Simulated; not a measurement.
# K2Cu2S8Er4, PBE: a self-consistent calculation at fixed positions

Program: an electronic-structure code (development build), plane waves with its own PAW datasets. The cell is a known structure type with other elements put in, then strained and with its atoms displaced. It was generated, and needn't be a real material.

## Input

Lengths are in Å, energies in eV and positions fractional. Keys for the starting density, mixing and convergence are left out.

```yaml
crystal:
  lattice:
    - [3.91285, 0.016167, 0.040149]
    - [1.929055, -6.723796, 0.040315]
    - [-0.139158, 0.041439, -13.897761]
  atoms:
    - { symbol: K, position: [0.109492, 0.801538, 0.756617] }
    - { symbol: K, position: [0.91013, 0.186492, 0.243886] }
    - { symbol: Cu, position: [0.866135, 0.315902, 0.748847] }
    - { symbol: Cu, position: [0.136787, 0.670109, 0.252442] }
    - { symbol: S, position: [0.249756, 0.478518, 0.389458] }
    - { symbol: S, position: [0.692302, 0.551684, 0.886614] }
    - { symbol: S, position: [0.759162, 0.523366, 0.60303] }
    - { symbol: S, position: [0.261647, 0.476678, 0.117646] }
    - { symbol: Er, position: [0.395051, 0.289246, 0.929785] }
    - { symbol: Er, position: [0.684425, 0.697629, 0.443271] }
    - { symbol: Er, position: [0.622864, 0.723699, 0.071983] }
    - { symbol: Er, position: [0.390395, 0.263454, 0.574734] }
    - { symbol: S, position: [0.467957, 0.147755, 0.760982] }
    - { symbol: S, position: [0.555391, 0.872387, 0.26209] }
    - { symbol: S, position: [0.931833, 0.987228, 0.999255] }
    - { symbol: S, position: [0.960941, 0.976932, 0.506207] }
kpoints:
  mp_grid: { grid: [5, 3, 2], shift: [0.0, 0.0, 0.5] }
magnetization:
  spin_polarized: false
scf:
  occupations: { method: fermi_dirac }
  lower_state_search: "off"
hamiltonian:
  pseudopotentials: { kind: paw }
  xc: pbe
basis:
  ecutwfc: 420
```

## Result

- Free energy: -71909.3347 eV per cell, -4494.3334 eV per atom (its zero depends on the PAW datasets)
- Energy extrapolated to zero smearing: -71908.2030 eV per cell
- Valence electrons: 192
- k-points at the start of the run: 15
- Spin: not polarised

Electrons near each atom are the smooth valence density's integral over a sphere (radii in Å: K 1.40, Cu 1.40, S 1.32, Er 1.40). The spheres may overlap, only waves up to 11 Å⁻¹ are summed, and the values aren't ionic charges.

| Atom | Electrons |
|---|---|
| K 1 | 7.85 |
| K 2 | 7.87 |
| Cu 3 | 18.71 |
| Cu 4 | 18.71 |
| S 5 | 5.47 |
| S 6 | 5.41 |
| S 7 | 5.47 |
| S 8 | 5.44 |
| Er 9 | 20.06 |
| Er 10 | 20.14 |
| Er 11 | 20.00 |
| Er 12 | 20.00 |
| S 13 | 5.55 |
| S 14 | 5.40 |
| S 15 | 5.30 |
| S 16 | 5.31 |

Long-wave Fourier components of the smooth valence density, as its integral over the cell times exp(-iG·r), in electrons:

| h k l | d, Å | Re | Im |
|---|---|---|---|
| 0 0 1 | 13.895 | -0.71 | 1.91 |
| 0 0 2 | 6.948 | 4.19 | -1.72 |
| 0 1 0 | 6.732 | -29.7 | 0.59 |
| 0 1 -1 | 6.073 | -53.0 | -1.94 |
| 0 1 1 | 6.044 | 55.1 | 1.68 |
| 0 1 -2 | 4.849 | 0.89 | 7.55 |
| 0 1 2 | 4.820 | -0.45 | 1.10 |
| 0 0 3 | 4.632 | -4.97 | 2.87 |
| 0 1 -3 | 3.827 | -35.0 | -6.28 |
| 0 1 3 | 3.805 | 37.7 | -2.69 |
| 1 0 0 | 3.765 | -14.8 | 8.06 |
| 1 1 0 | 3.748 | -15.9 | 8.29 |
| 1 0 -1 | 3.651 | -1.54 | 1.33 |
| 1 1 -1 | 3.639 | 0.77 | -2.90 |

This state isn't known to be the ground state.
